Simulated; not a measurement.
# FeSnRu2, PBE: a self-consistent calculation at fixed positions

Program: an electronic-structure code (development build), plane waves with its own PAW datasets. The cell matches entry 1523355 of the Crystallography Open Database, at 1.006 times its volume per atom.

## Input

Lengths are in Å, energies in eV and positions fractional. Keys for the starting density, mixing and convergence are left out.

```yaml
crystal:
  lattice:
    - [0.0, 3.107592, 3.107592]
    - [3.107592, 0.0, 3.107592]
    - [3.107592, 3.107592, 0.0]
  atoms:
    - { symbol: Fe, position: [0.0, 0.0, 0.0] }
    - { symbol: Sn, position: [0.5, 0.5, 0.5] }
    - { symbol: Ru, position: [0.25, 0.25, 0.25] }
    - { symbol: Ru, position: [0.75, 0.75, 0.75] }
kpoints:
  mp_grid: { grid: [5, 5, 5], shift: [0.0, 0.0, 0.0] }
magnetization:
  spin_polarized: false
scf:
  occupations: { method: fermi_dirac }
  lower_state_search: "off"
hamiltonian:
  pseudopotentials: { kind: paw }
  xc: pbe
basis:
  ecutwfc: 420
```

## Result

- Free energy: -22261.0747 eV per cell, -5565.2687 eV per atom (its zero depends on the PAW datasets)
- Energy extrapolated to zero smearing: -22260.9420 eV per cell
- Valence electrons: 62
- k-points at the start of the run: 10
- Spin: not polarised

Electrons near each atom are the smooth valence density's integral over a sphere (radii in Å: Fe 1.40, Sn 1.40, Ru 1.40). The spheres may overlap, only waves up to 11 Å⁻¹ are summed, and the values aren't ionic charges.

| Atom | Electrons |
|---|---|
| Fe 1 | 15.69 |
| Sn 2 | 12.65 |
| Ru 3 | 15.18 |
| Ru 4 | 15.18 |

Long-wave Fourier components of the smooth valence density, as its integral over the cell times exp(-iG·r), in electrons:

| h k l | d, Å | Re | Im |
|---|---|---|---|
| 0 0 1 | 3.588 | 3.17 | 0.00 |
| 0 1 0 | 3.588 | 3.17 | 0.00 |
| 1 0 0 | 3.588 | 3.17 | 0.00 |
| 1 1 1 | 3.588 | 3.17 | 0.00 |
| 0 1 1 | 3.108 | 0.14 | 0.00 |
| 1 0 1 | 3.108 | 0.14 | 0.00 |
| 1 1 0 | 3.108 | 0.14 | 0.00 |
| 0 1 -1 | 2.197 | 28.3 | 0.00 |
| 1 0 -1 | 2.197 | 28.3 | 0.00 |
| 1 1 2 | 2.197 | 28.3 | 0.00 |
| 1 2 1 | 2.197 | 28.3 | 0.00 |
| 1 -1 0 | 2.197 | 28.3 | 0.00 |
| 2 1 1 | 2.197 | 28.3 | 0.00 |
| 0 1 2 | 1.874 | 3.08 | 0.00 |

This state isn't known to be the ground state.
